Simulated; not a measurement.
# Sn4Mn2Pd4Ti2Pt2, PBEsol: a self-consistent calculation at fixed positions

Program: an electronic-structure code (development build), plane waves with its own PAW datasets. The cell is a stack of two films. It was generated, and needn't be a real material.

## Input

Lengths are in Å, energies in eV and positions fractional. Keys for the starting density, mixing and convergence are left out.

```yaml
crystal:
  lattice:
    - [4.407221, 0.012714, 0.045755]
    - [2.214621, 3.811531, -0.004916]
    - [0.15731, -0.110338, 15.033925]
  atoms:
    - { symbol: Sn, position: [0.779691, 0.457823, 0.15297] }
    - { symbol: Sn, position: [0.093711, 0.756197, 0.40638] }
    - { symbol: Mn, position: [0.104416, 0.740201, 0.036534] }
    - { symbol: Mn, position: [0.379876, 0.11825, 0.279935] }
    - { symbol: Pd, position: [0.44973, 0.024816, 0.10251] }
    - { symbol: Pd, position: [0.739892, 0.400227, 0.346163] }
    - { symbol: Pd, position: [0.059418, 0.761106, 0.221694] }
    - { symbol: Pd, position: [0.439419, 0.071154, 0.463458] }
    - { symbol: Sn, position: [0.731918, 0.004354, 0.596352] }
    - { symbol: Sn, position: [0.106044, 0.301614, 0.834053] }
    - { symbol: Ti, position: [0.393207, 0.672745, 0.704574] }
    - { symbol: Ti, position: [0.689242, 0.03636, 0.925729] }
    - { symbol: Pt, position: [0.358614, 0.652374, 0.551497] }
    - { symbol: Pt, position: [0.724001, 0.959474, 0.775263] }
kpoints:
  mp_grid: { grid: [5, 5, 2], shift: [0.0, 0.5, 0.5] }
magnetization:
  spin_polarized: false
scf:
  occupations: { method: fermi_dirac, width: 0.0133 }
  lower_state_search: "off"
hamiltonian:
  pseudopotentials: { kind: paw }
  xc: pbesol
basis:
  ecutwfc: 420
```

## Result

- Free energy: -88875.8870 eV per cell, -6348.2776 eV per atom (its zero depends on the PAW datasets)
- Energy extrapolated to zero smearing: -88875.8795 eV per cell
- Valence electrons: 218
- k-points at the start of the run: 25
- Spin: not polarised

Electrons near each atom are the smooth valence density's integral over a sphere (radii in Å: Sn 1.40, Mn 1.40, Pd 1.40, Ti 1.40, Pt 1.40). The spheres may overlap, only waves up to 11 Å⁻¹ are summed, and the values aren't ionic charges.

| Atom | Electrons |
|---|---|
| Sn 1 | 12.59 |
| Sn 2 | 12.66 |
| Mn 3 | 14.34 |
| Mn 4 | 14.40 |
| Pd 5 | 17.59 |
| Pd 6 | 17.42 |
| Pd 7 | 17.48 |
| Pd 8 | 17.77 |
| Sn 9 | 12.76 |
| Sn 10 | 12.51 |
| Ti 11 | 11.06 |
| Ti 12 | 11.16 |
| Pt 13 | 17.57 |
| Pt 14 | 17.43 |

Long-wave Fourier components of the smooth valence density, as its integral over the cell times exp(-iG·r), in electrons:

| h k l | d, Å | Re | Im |
|---|---|---|---|
| 0 0 1 | 15.030 | -13.0 | -24.1 |
| 0 0 2 | 7.515 | -8.84 | -2.84 |
| 0 0 3 | 5.010 | -16.5 | -12.2 |
| 1 1 0 | 3.823 | -6.08 | 28.8 |
| 0 1 0 | 3.805 | 30.7 | 18.7 |
| 1 0 0 | 3.803 | -16.7 | -2.73 |
| 0 0 4 | 3.758 | 1.16 | -19.9 |
| 1 1 1 | 3.715 | -28.6 | 6.49 |
| 1 0 1 | 3.710 | 10.5 | -0.70 |
| 0 1 -1 | 3.701 | 7.90 | -12.3 |
| 1 1 -1 | 3.696 | -4.90 | 0.73 |
| 0 1 1 | 3.676 | 2.73 | 5.77 |
| 1 0 -1 | 3.665 | 30.7 | 13.6 |
| 1 0 2 | 3.429 | -18.9 | -1.71 |

This state isn't known to be the ground state.
